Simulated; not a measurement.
# Ni4Ho4, PBEsol: a self-consistent calculation at fixed positions

Program: an electronic-structure code (development build), plane waves with its own PAW datasets. The cell matches entry 1527413 of the Crystallography Open Database, at 1.047 times its volume per atom.

## Input

Lengths are in Å, energies in eV and positions fractional. Keys for the starting density, mixing and convergence are left out.

```yaml
crystal:
  lattice:
    - [7.11877296, 0.0, 0.0]
    - [0.0, 4.20423967, 0.0]
    - [0.0, 0.0, 5.51425638]
  atoms:
    - { symbol: Ni, position: [0.027, 0.25, 0.615] }
    - { symbol: Ni, position: [0.473, 0.75, 0.115] }
    - { symbol: Ni, position: [0.527, 0.25, 0.885] }
    - { symbol: Ni, position: [0.973, 0.75, 0.385] }
    - { symbol: Ho, position: [0.181, 0.25, 0.128] }
    - { symbol: Ho, position: [0.319, 0.75, 0.628] }
    - { symbol: Ho, position: [0.681, 0.25, 0.372] }
    - { symbol: Ho, position: [0.819, 0.75, 0.872] }
kpoints:
  mp_grid: { grid: [3, 4, 3], shift: [0.0, 0.5, 0.5] }
magnetization:
  spin_polarized: false
scf:
  occupations: { method: gaussian, width: 0.0568 }
  lower_state_search: "off"
hamiltonian:
  pseudopotentials: { kind: paw }
  xc: pbesol
basis:
  ecutwfc: 420
```

## Result

- Free energy: -68043.5151 eV per cell, -8505.4394 eV per atom (its zero depends on the PAW datasets)
- Energy extrapolated to zero smearing: -68043.3320 eV per cell
- Valence electrons: 156
- k-points at the start of the run: 8
- Spin: not polarised

Electrons near each atom are the smooth valence density's integral over a sphere (radii in Å: Ni 1.38, Ho 1.40). The spheres may overlap, only waves up to 11 Å⁻¹ are summed, and the values aren't ionic charges.

| Atom | Electrons |
|---|---|
| Ni 1 | 17.60 |
| Ni 2 | 17.60 |
| Ni 3 | 17.60 |
| Ni 4 | 17.60 |
| Ho 5 | 18.97 |
| Ho 6 | 18.97 |
| Ho 7 | 18.97 |
| Ho 8 | 18.97 |

Long-wave Fourier components of the smooth valence density, as its integral over the cell times exp(-iG·r), in electrons:

| h k l | d, Å | Re | Im |
|---|---|---|---|
| 1 0 1 | 4.359 | -27.0 | 0.00 |
| 1 0 -1 | 4.359 | -27.0 | 0.00 |
| 2 0 0 | 3.559 | 16.4 | 0.00 |
| 0 1 1 | 3.343 | -4.01 | 0.00 |
| 0 1 -1 | 3.343 | 4.01 | 0.00 |
| 1 1 1 | 3.026 | -27.5 | 0.00 |
| 1 1 -1 | 3.026 | -27.5 | 0.00 |
| 1 -1 1 | 3.026 | 27.5 | 0.00 |
| 1 -1 -1 | 3.026 | 27.5 | 0.00 |
| 2 0 1 | 2.990 | -17.8 | 0.00 |
| 2 0 -1 | 2.990 | 17.8 | 0.00 |
| 0 0 2 | 2.757 | 4.47 | 0.00 |
| 2 1 0 | 2.717 | -55.8 | 0.00 |
| 2 -1 0 | 2.717 | 55.8 | 0.00 |

This state isn't known to be the ground state.
